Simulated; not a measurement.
# Bi2Au, RPBE with spin-orbit coupling: a self-consistent calculation at fixed positions

Program: an electronic-structure code (development build), plane waves with its own PAW datasets. The cell is a known structure type with other elements put in, then strained and with its atoms displaced. It was generated, and needn't be a real material.

## Input

Lengths are in Å, energies in eV and positions fractional. Keys for the starting density, mixing and convergence are left out.

```yaml
crystal:
  lattice:
    - [4.335726, -0.033178, -0.030215]
    - [-2.196596, 3.7822, 0.035756]
    - [-0.033872, 0.026728, 4.875096]
  atoms:
    - { symbol: Bi, position: [0.337098, 0.671671, 0.502136] }
    - { symbol: Bi, position: [0.674488, 0.332085, 0.498858] }
    - { symbol: Au, position: [0.99395, 0.003686, 0.00112] }
kpoints:
  mp_grid: { grid: [5, 5, 4], shift: [0.5, 0.0, 0.0] }
magnetization:
  noncollinear: true
  spin_orbit: true
scf:
  occupations: { method: fermi_dirac, width: 0.0282 }
hamiltonian:
  pseudopotentials: { kind: paw_fr }
  xc: rpbe
basis:
  ecutwfc: 420
```

## Result

- Free energy: -38102.7567 eV per cell, -12700.9189 eV per atom (its zero depends on the PAW datasets)
- Energy extrapolated to zero smearing: -38102.7564 eV per cell
- Valence electrons: 49
- k-points at the start of the run: 51
- Spin: spinor wavefunctions, with every site's spin moment under 0.01 μB

Electrons near each atom are the smooth valence density's integral over a sphere (radii in Å: Bi 1.40, Au 1.40). The spheres may overlap, only waves up to 11 Å⁻¹ are summed, and the values aren't ionic charges.

| Atom | Electrons |
|---|---|
| Bi 1 | 13.35 |
| Bi 2 | 13.35 |
| Au 3 | 17.71 |

Long-wave Fourier components of the smooth valence density, as its integral over the cell times exp(-iG·r), in electrons:

| h k l | d, Å | Re | Im |
|---|---|---|---|
| 0 0 1 | 4.875 | -7.04 | -0.04 |
| 1 -1 0 | 3.782 | 3.61 | 1.10 |
| 0 1 0 | 3.765 | 4.49 | -0.21 |
| 1 0 0 | 3.733 | 4.38 | 0.87 |
| 1 -1 -1 | 3.014 | 20.3 | 0.62 |
| 0 1 1 | 2.995 | 19.2 | -0.47 |
| 1 0 -1 | 2.973 | 19.1 | 0.28 |
| 0 1 -1 | 2.964 | 19.3 | -0.25 |
| 1 -1 1 | 2.963 | 19.7 | 0.40 |
| 1 0 1 | 2.954 | 19.3 | 0.05 |
| 0 0 2 | 2.437 | 21.7 | -0.21 |
| 1 -2 0 | 2.187 | 18.3 | 0.56 |
| 2 -1 0 | 2.167 | 18.0 | 0.18 |
| 1 1 0 | 2.158 | 18.0 | -0.36 |

This state isn't known to be the ground state.
